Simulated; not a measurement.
# OSe, a composed functional: a self-consistent calculation at fixed positions

Program: an electronic-structure code (development build), plane waves with its own PAW datasets. The system is an isolated atom, molecule or cluster in a periodic box.

## Input

Lengths are in Å, energies in eV and positions fractional. Keys for the starting density, mixing and convergence are left out.

```yaml
crystal:
  lattice:
    - [10.686449, 0.0, 0.0]
    - [0.0, 10.686449, 0.0]
    - [0.0, 0.0, 10.686449]
  atoms:
    - { symbol: O, position: [0.5, 0.5, 0.421645962], spin: 1.0 }
    - { symbol: Se, position: [0.5, 0.5, 0.578354038], spin: 1.0 }
kpoints:
  mp_grid: { grid: [1, 1, 1], shift: [0.0, 0.0, 0.0] }
magnetization:
  spin_polarized: true
scf:
  occupations: { method: fermi_dirac }
hamiltonian:
  pseudopotentials: { kind: paw }
  xc: { exchange: { b88: 0.29, pbe: 0.71 }, correlation: vwn5 }
basis:
  ecutwfc: 420
```

## Result

- Free energy: -6084.2775 eV per cell, -3042.1387 eV per atom (its zero depends on the PAW datasets)
- Energy extrapolated to zero smearing: -6084.2758 eV per cell
- Valence electrons: 22
- k-points at the start of the run: 1
- Spin: collinear
- Total spin moment of the cell: about 2.0 μB

Electrons near each atom are the smooth valence density's integral over a sphere (radii in Å: O 0.95, Se 1.40). The spheres may overlap, only waves up to 11 Å⁻¹ are summed, and the values aren't ionic charges. The spin moments are the program's own, from other spheres that don't overlap.

| Atom | Electrons | Spin moment, μB |
|---|---|---|
| O 1 | 5.56 | 0.59 |
| Se 2 | 15.34 | 0.21 |

Long-wave Fourier components of the smooth valence density, as its integral over the cell times exp(-iG·r), in electrons:

| h k l | d, Å | Re | Im |
|---|---|---|---|
| 0 0 1 | 10.686 | -18.7 | 4.31 |
| 0 1 0 | 10.686 | -21.2 | 0.00 |
| 1 0 0 | 10.686 | -21.2 | 0.00 |
| 0 1 1 | 7.556 | 18.1 | -4.14 |
| 0 1 -1 | 7.556 | 18.1 | 4.14 |
| 1 0 1 | 7.556 | 18.1 | -4.14 |
| 1 0 -1 | 7.556 | 18.1 | 4.14 |
| 1 1 0 | 7.556 | 20.5 | 0.00 |
| 1 -1 0 | 7.556 | 20.5 | 0.00 |
| 1 1 1 | 6.170 | -17.5 | 3.99 |
| 1 1 -1 | 6.170 | -17.5 | -3.99 |
| 1 -1 1 | 6.170 | -17.5 | 3.99 |
| 1 -1 -1 | 6.170 | -17.5 | -3.99 |
| 0 0 2 | 5.343 | 10.6 | -6.85 |

This state isn't known to be the ground state.
